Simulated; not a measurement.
# ZrSi2Cd2, a composed functional: a self-consistent calculation at fixed positions

Program: an electronic-structure code (development build), plane waves with its own PAW datasets. The cell is a known structure type with other elements put in, then strained and with its atoms displaced. It was generated, and needn't be a real material.

## Input

Lengths are in Å, energies in eV and positions fractional. Keys for the starting density, mixing and convergence are left out.

```yaml
crystal:
  lattice:
    - [-0.055117, 4.19758, 0.028281]
    - [4.108778, -0.055117, 0.056222]
    - [1.953474, 2.034332, -5.417493]
  atoms:
    - { symbol: Zr, position: [0.025298, 0.023454, 0.0053] }
    - { symbol: Si, position: [0.395706, 0.410477, 0.228817] }
    - { symbol: Si, position: [0.62465, 0.545845, 0.778997] }
    - { symbol: Cd, position: [0.753698, 0.24096, 0.475516] }
    - { symbol: Cd, position: [0.145457, 0.827326, 0.475304] }
kpoints:
  mp_grid: { grid: [5, 5, 4], shift: [0.5, 0.5, 0.5] }
magnetization:
  spin_polarized: false
scf:
  occupations: { method: methfessel_paxton, width: 0.0581 }
  lower_state_search: "off"
hamiltonian:
  pseudopotentials: { kind: paw }
  xc: { exchange: b88, correlation: pbe }
basis:
  ecutwfc: 420
```

## Result

- Free energy: -22019.0825 eV per cell, -4403.8165 eV per atom (its zero depends on the PAW datasets)
- Energy extrapolated to zero smearing: -22019.0826 eV per cell
- Valence electrons: 60
- k-points at the start of the run: 50
- Spin: not polarised

Electrons near each atom are the smooth valence density's integral over a sphere (radii in Å: Zr 1.40, Si 1.40, Cd 1.40). The spheres may overlap, only waves up to 11 Å⁻¹ are summed, and the values aren't ionic charges.

| Atom | Electrons |
|---|---|
| Zr 1 | 9.85 |
| Si 2 | 3.61 |
| Si 3 | 3.52 |
| Cd 4 | 19.24 |
| Cd 5 | 19.28 |

Long-wave Fourier components of the smooth valence density, as its integral over the cell times exp(-iG·r), in electrons:

| h k l | d, Å | Re | Im |
|---|---|---|---|
| 0 0 1 | 5.458 | -24.3 | -5.70 |
| 1 0 0 | 3.935 | 14.5 | 2.22 |
| 1 0 1 | 3.898 | -4.76 | -5.96 |
| 0 1 0 | 3.879 | 12.2 | -3.40 |
| 0 1 1 | 3.809 | -2.92 | -1.14 |
| 1 -1 0 | 2.975 | -11.0 | -11.6 |
| 1 1 1 | 2.896 | -18.2 | -8.51 |
| 1 0 -1 | 2.768 | -2.19 | -2.08 |
| 0 1 -1 | 2.761 | -0.71 | 1.97 |
| 1 0 2 | 2.730 | 12.7 | 3.68 |
| 0 0 2 | 2.729 | 27.5 | 7.38 |
| 0 1 2 | 2.687 | 12.7 | -0.41 |
| 1 -1 1 | 2.623 | 20.8 | 12.2 |
| 1 -1 -1 | 2.601 | 23.1 | 7.45 |

This state isn't known to be the ground state.
